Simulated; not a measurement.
# Ca2Sn2Si2O10, r2SCAN: a self-consistent calculation at fixed positions

Program: an electronic-structure code (development build), plane waves with its own PAW datasets. The cell is disordered. It was generated, and needn't be a real material.

## Input

Lengths are in Å, energies in eV and positions fractional. Keys for the starting density, mixing and convergence are left out.

```yaml
crystal:
  lattice:
    - [5.878096, 0.715876, -1.495612]
    - [0.47981, 6.014357, -0.066927]
    - [2.027845, -0.020144, 5.826855]
  atoms:
    - { symbol: Ca, position: [0.232502, 0.304206, 0.996613] }
    - { symbol: Ca, position: [0.884431, 0.720753, 0.573895] }
    - { symbol: Sn, position: [0.734313, 0.293818, 0.002976] }
    - { symbol: Sn, position: [0.453393, 0.585836, 0.685948] }
    - { symbol: Si, position: [0.149803, 0.939343, 0.798133] }
    - { symbol: Si, position: [0.560735, 0.018512, 0.281359] }
    - { symbol: O, position: [0.396401, 0.117183, 0.610239] }
    - { symbol: O, position: [0.453073, 0.619705, 0.107551] }
    - { symbol: O, position: [0.395284, 0.352625, 0.402948] }
    - { symbol: O, position: [0.470731, 0.888191, 0.954667] }
    - { symbol: O, position: [0.968342, 0.266318, 0.678605] }
    - { symbol: O, position: [0.191018, 0.58719, 0.284707] }
    - { symbol: O, position: [0.972631, 0.053386, 0.241472] }
    - { symbol: O, position: [0.344989, 0.788011, 0.368302] }
    - { symbol: O, position: [0.672416, 0.468775, 0.35262] }
    - { symbol: O, position: [0.056415, 0.294219, 0.391099] }
kpoints:
  mp_grid: { grid: [3, 3, 3], shift: [0.5, 0.5, 0.0] }
magnetization:
  spin_polarized: false
scf:
  occupations: { method: fermi_dirac }
  lower_state_search: "off"
hamiltonian:
  pseudopotentials: { kind: paw }
  xc: r2scan
basis:
  ecutwfc: 500
```

## Result

- Free energy: -22654.3525 eV per cell, -1415.8970 eV per atom (its zero depends on the PAW datasets)
- Energy extrapolated to zero smearing: -22654.2232 eV per cell
- Valence electrons: 116
- k-points at the start of the run: 14
- Spin: not polarised

Electrons near each atom are the smooth valence density's integral over a sphere (radii in Å: Ca 1.40, Sn 1.40, Si 1.40, O 0.95). The spheres may overlap, only waves up to 11 Å⁻¹ are summed, and the values aren't ionic charges.

| Atom | Electrons |
|---|---|
| Ca 1 | 8.54 |
| Ca 2 | 8.39 |
| Sn 3 | 12.19 |
| Sn 4 | 12.23 |
| Si 5 | 3.08 |
| Si 6 | 2.97 |
| O 7 | 5.46 |
| O 8 | 5.41 |
| O 9 | 5.40 |
| O 10 | 5.46 |
| O 11 | 5.46 |
| O 12 | 5.41 |
| O 13 | 5.38 |
| O 14 | 5.45 |
| O 15 | 5.44 |
| O 16 | 5.31 |

Long-wave Fourier components of the smooth valence density, as the integral over the cell of the density times exp(-iG·r), in electrons:

| h k l | d, Å | Re | Im |
|---|---|---|---|
| 0 0 1 | 6.147 | -5.55 | -5.15 |
| 1 0 0 | 5.968 | -13.5 | -9.72 |
| 0 1 0 | 5.917 | -16.9 | -10.6 |
| 1 1 0 | 4.685 | 14.5 | -12.5 |
| 1 0 1 | 4.474 | -7.77 | 0.69 |
| 0 1 -1 | 4.272 | 7.23 | -11.8 |
| 0 1 1 | 4.254 | 2.46 | -8.22 |
| 1 0 -1 | 4.113 | -2.86 | 8.43 |
| 1 1 1 | 3.844 | 11.4 | -10.4 |
| 1 -1 0 | 3.842 | 3.77 | 12.1 |
| 1 1 -1 | 3.619 | 2.84 | 2.82 |
| 1 -1 1 | 3.345 | -5.67 | 9.68 |
| 1 -1 -1 | 3.178 | -11.7 | 3.84 |
| 0 0 2 | 3.074 | 4.85 | -0.83 |

This state isn't known to be the ground state.
